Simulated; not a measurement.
# Mg2Ti4O8, a composed functional: a self-consistent calculation at fixed positions

Program: an electronic-structure code (development build), plane waves with its own PAW datasets. The cell is a known structure type with other elements put in, at an estimated volume. It was generated, and needn't be a real material.

## Input

Lengths are in Å, energies in eV and positions fractional. Keys for the starting density, mixing and convergence are left out.

```yaml
crystal:
  lattice:
    - [0.0, 4.21579426, 4.21579426]
    - [4.21579426, 0.0, 4.21579426]
    - [4.21579426, 4.21579426, 0.0]
  atoms:
    - { symbol: Mg, position: [0.125, 0.125, 0.125] }
    - { symbol: Mg, position: [0.875, 0.875, 0.875] }
    - { symbol: Ti, position: [0.5, 0.5, 0.5] }
    - { symbol: Ti, position: [0.0, 0.5, 0.5] }
    - { symbol: Ti, position: [0.5, 0.5, 0.0] }
    - { symbol: Ti, position: [0.5, 0.0, 0.5] }
    - { symbol: O, position: [0.2611, 0.2611, 0.2611] }
    - { symbol: O, position: [0.2833, 0.7389, 0.7389] }
    - { symbol: O, position: [0.2611, 0.2611, 0.7167] }
    - { symbol: O, position: [0.7389, 0.2833, 0.7389] }
    - { symbol: O, position: [0.7167, 0.2611, 0.2611] }
    - { symbol: O, position: [0.7389, 0.7389, 0.7389] }
    - { symbol: O, position: [0.2611, 0.7167, 0.2611] }
    - { symbol: O, position: [0.7389, 0.7389, 0.2833] }
kpoints:
  mp_grid: { grid: [4, 4, 4], shift: [0.0, 0.0, 0.0] }
magnetization:
  spin_polarized: false
scf:
  occupations: { method: gaussian, width: 0.1785 }
  lower_state_search: "off"
hamiltonian:
  pseudopotentials: { kind: paw }
  xc: { exchange: rpbe, correlation: lda }
basis:
  ecutwfc: 420
```

## Result

- Free energy: -18622.5098 eV per cell, -1330.1793 eV per atom (its zero depends on the PAW datasets)
- Energy extrapolated to zero smearing: -18622.4388 eV per cell
- Valence electrons: 116
- k-points at the start of the run: 8
- Spin: not polarised

Electrons near each atom are the smooth valence density's integral over a sphere (radii in Å: Mg 1.40, Ti 1.40, O 0.95). The spheres may overlap, only waves up to 11 Å⁻¹ are summed, and the values aren't ionic charges.

| Atom | Electrons |
|---|---|
| Mg 1 | 9.69 |
| Mg 2 | 9.69 |
| Ti 3 | 11.76 |
| Ti 4 | 11.76 |
| Ti 5 | 11.76 |
| Ti 6 | 11.76 |
| O 7 | 5.86 |
| O 8 | 5.86 |
| O 9 | 5.86 |
| O 10 | 5.86 |
| O 11 | 5.86 |
| O 12 | 5.86 |
| O 13 | 5.86 |
| O 14 | 5.86 |

Long-wave Fourier components of the smooth valence density, as its integral over the cell times exp(-iG·r), in electrons:

| h k l | d, Å | Re | Im |
|---|---|---|---|
| 0 0 1 | 4.868 | -11.8 | 0.00 |
| 0 1 0 | 4.868 | -11.8 | 0.00 |
| 1 0 0 | 4.868 | -11.8 | 0.00 |
| 1 1 1 | 4.868 | 11.8 | 0.00 |
| 0 1 -1 | 2.981 | 14.8 | 0.00 |
| 1 0 -1 | 2.981 | 14.8 | 0.00 |
| 1 1 2 | 2.981 | -14.8 | 0.00 |
| 1 2 1 | 2.981 | -14.8 | 0.00 |
| 1 -1 0 | 2.981 | 14.8 | 0.00 |
| 2 1 1 | 2.981 | -14.8 | 0.00 |
| 0 1 2 | 2.542 | -21.0 | 0.00 |
| 0 2 1 | 2.542 | -21.0 | 0.00 |
| 1 0 2 | 2.542 | -21.0 | 0.00 |
| 1 1 -1 | 2.542 | 21.0 | 0.00 |

This state isn't known to be the ground state.
